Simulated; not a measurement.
# Zr4CuB4, r2SCAN: a self-consistent calculation at fixed positions

Program: an electronic-structure code (development build), plane waves with its own PAW datasets. The cell is a known structure type with other elements put in, at an estimated volume. It was generated, and needn't be a real material.

## Input

Lengths are in Å, energies in eV and positions fractional. Keys for the starting density, mixing and convergence are left out.

```yaml
crystal:
  lattice:
    - [0.0, 3.298316, 0.0]
    - [4.26363, -1.649158, 0.0]
    - [-1.67142, 1.649158, -7.156223]
  atoms:
    - { symbol: Zr, position: [0.10824, 0.83548, 0.619] }
    - { symbol: Zr, position: [0.89176, 0.16452, 0.381] }
    - { symbol: Zr, position: [0.75394, 0.34985, 0.84197] }
    - { symbol: Zr, position: [0.24606, 0.65015, 0.15803] }
    - { symbol: Cu, position: [0.0, 0.0, 0.0] }
    - { symbol: B, position: [0.384, 0.3815, 0.6135] }
    - { symbol: B, position: [0.616, 0.6185, 0.3865] }
    - { symbol: B, position: [0.4622, 0.7747, 0.8503] }
    - { symbol: B, position: [0.5378, 0.2253, 0.1497] }
kpoints:
  mp_grid: { grid: [6, 4, 3], shift: [0.5, 0.0, 0.5] }
magnetization:
  spin_polarized: false
scf:
  occupations: { method: gaussian, width: 0.0613 }
  lower_state_search: "off"
hamiltonian:
  pseudopotentials: { kind: paw }
  xc: r2scan
basis:
  ecutwfc: 500
```

## Result

- Free energy: -24039.5376 eV per cell, -2671.0597 eV per atom (its zero depends on the PAW datasets)
- Energy extrapolated to zero smearing: -24039.5341 eV per cell
- Valence electrons: 79
- k-points at the start of the run: 36
- Spin: not polarised

Electrons near each atom are the smooth valence density's integral over a sphere (radii in Å: Zr 1.40, Cu 1.40, B 1.15). The spheres may overlap, only waves up to 11 Å⁻¹ are summed, and the values aren't ionic charges.

| Atom | Electrons |
|---|---|
| Zr 1 | 10.61 |
| Zr 2 | 10.61 |
| Zr 3 | 10.64 |
| Zr 4 | 10.64 |
| Cu 5 | 19.68 |
| B 6 | 3.10 |
| B 7 | 3.10 |
| B 8 | 3.14 |
| B 9 | 3.14 |

Long-wave Fourier components of the smooth valence density, as its integral over the cell times exp(-iG·r), in electrons:

| h k l | d, Å | Re | Im |
|---|---|---|---|
| 0 0 1 | 7.156 | 13.2 | 0.00 |
| 0 1 0 | 4.152 | 12.8 | 0.00 |
| 0 1 -1 | 4.009 | 7.56 | 0.00 |
| 0 0 2 | 3.578 | 10.3 | 0.00 |
| 0 1 1 | 3.282 | 8.14 | 0.00 |
| 0 1 -2 | 3.079 | 2.82 | 0.00 |
| 1 0 0 | 3.050 | 19.4 | 0.00 |
| 1 -1 1 | 3.050 | 19.4 | 0.00 |
| 1 0 1 | 2.947 | 4.81 | 0.00 |
| 1 -1 0 | 2.947 | 4.82 | 0.00 |
| 1 0 -1 | 2.683 | 10.7 | 0.00 |
| 1 -1 2 | 2.683 | 10.7 | 0.00 |
| 1 0 2 | 2.486 | -1.09 | 0.00 |
| 1 -1 -1 | 2.486 | -1.09 | 0.00 |

This state isn't known to be the ground state.
